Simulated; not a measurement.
# Mn2As2Sr2, a composed functional: a self-consistent calculation at fixed positions

Program: an electronic-structure code (development build), plane waves with its own PAW datasets. The cell is a known structure type with other elements put in, at an estimated volume. It was generated, and needn't be a real material.

## Input

Lengths are in Å, energies in eV and positions fractional. Keys for the starting density, mixing and convergence are left out.

```yaml
crystal:
  lattice:
    - [4.859816, 0.0, 0.0]
    - [0.0, 4.859816, 0.0]
    - [0.0, 0.0, 7.044054]
  atoms:
    - { symbol: Mn, position: [0.0, 0.0, 0.0] }
    - { symbol: Mn, position: [0.5, 0.5, 0.0] }
    - { symbol: As, position: [0.0, 0.5, 0.758] }
    - { symbol: As, position: [0.5, 0.0, 0.242] }
    - { symbol: Sr, position: [0.0, 0.0, 0.5] }
    - { symbol: Sr, position: [0.5, 0.5, 0.5] }
kpoints:
  mp_grid: { grid: [2, 2, 2], shift: [0, 0, 0] }
magnetization:
  spin_polarized: false
scf:
  occupations: { method: fermi_dirac, width: 0.046 }
hamiltonian:
  pseudopotentials: { kind: paw }
  xc: { preset: r2scan0, exx: 0.346 }
basis:
  ecutwfc: 500
```

## Result

The hybrid ran on the mesh above. Its free energy and density were then corrected to a 4×4×3 mesh, by adding the change that an r2SCAN run showed between the two meshes.

- Free energy: -24632.2737 eV per cell, -4105.3789 eV per atom (its zero depends on the PAW datasets)
- Valence electrons: 80
- k-points at the start of the run: 6
- Spin: not polarised

Electrons near each atom are the smooth valence density's integral over a sphere (radii in Å: Mn 1.40, As 1.40, Sr 1.40). The spheres may overlap, only waves up to 11 Å⁻¹ are summed, and the values aren't ionic charges.

| Atom | Electrons |
|---|---|
| Mn 1 | 13.78 |
| Mn 2 | 13.78 |
| As 3 | 14.10 |
| As 4 | 14.10 |
| Sr 5 | 8.10 |
| Sr 6 | 8.10 |

Long-wave Fourier components of the smooth valence density, as its integral over the cell times exp(-iG·r), in electrons:

| h k l | d, Å | Re | Im |
|---|---|---|---|
| 0 0 1 | 7.044 | 12.6 | 0.00 |
| 0 1 1 | 4.000 | 0.00 | -23.8 |
| 0 1 -1 | 4.000 | 0.00 | 23.8 |
| 1 0 1 | 4.000 | 0.00 | 23.8 |
| 1 0 -1 | 4.000 | 0.00 | -23.8 |
| 0 0 2 | 3.522 | 11.5 | 0.00 |
| 1 1 0 | 3.436 | 10.9 | 0.00 |
| 1 -1 0 | 3.436 | 10.9 | 0.00 |
| 1 1 1 | 3.088 | 10.6 | 0.00 |
| 1 1 -1 | 3.088 | 10.6 | 0.00 |
| 1 -1 1 | 3.088 | 10.6 | 0.00 |
| 1 -1 -1 | 3.088 | 10.6 | 0.00 |
| 0 1 2 | 2.852 | 0.00 | -1.65 |
| 0 1 -2 | 2.852 | 0.00 | 1.65 |

This state isn't known to be the ground state.
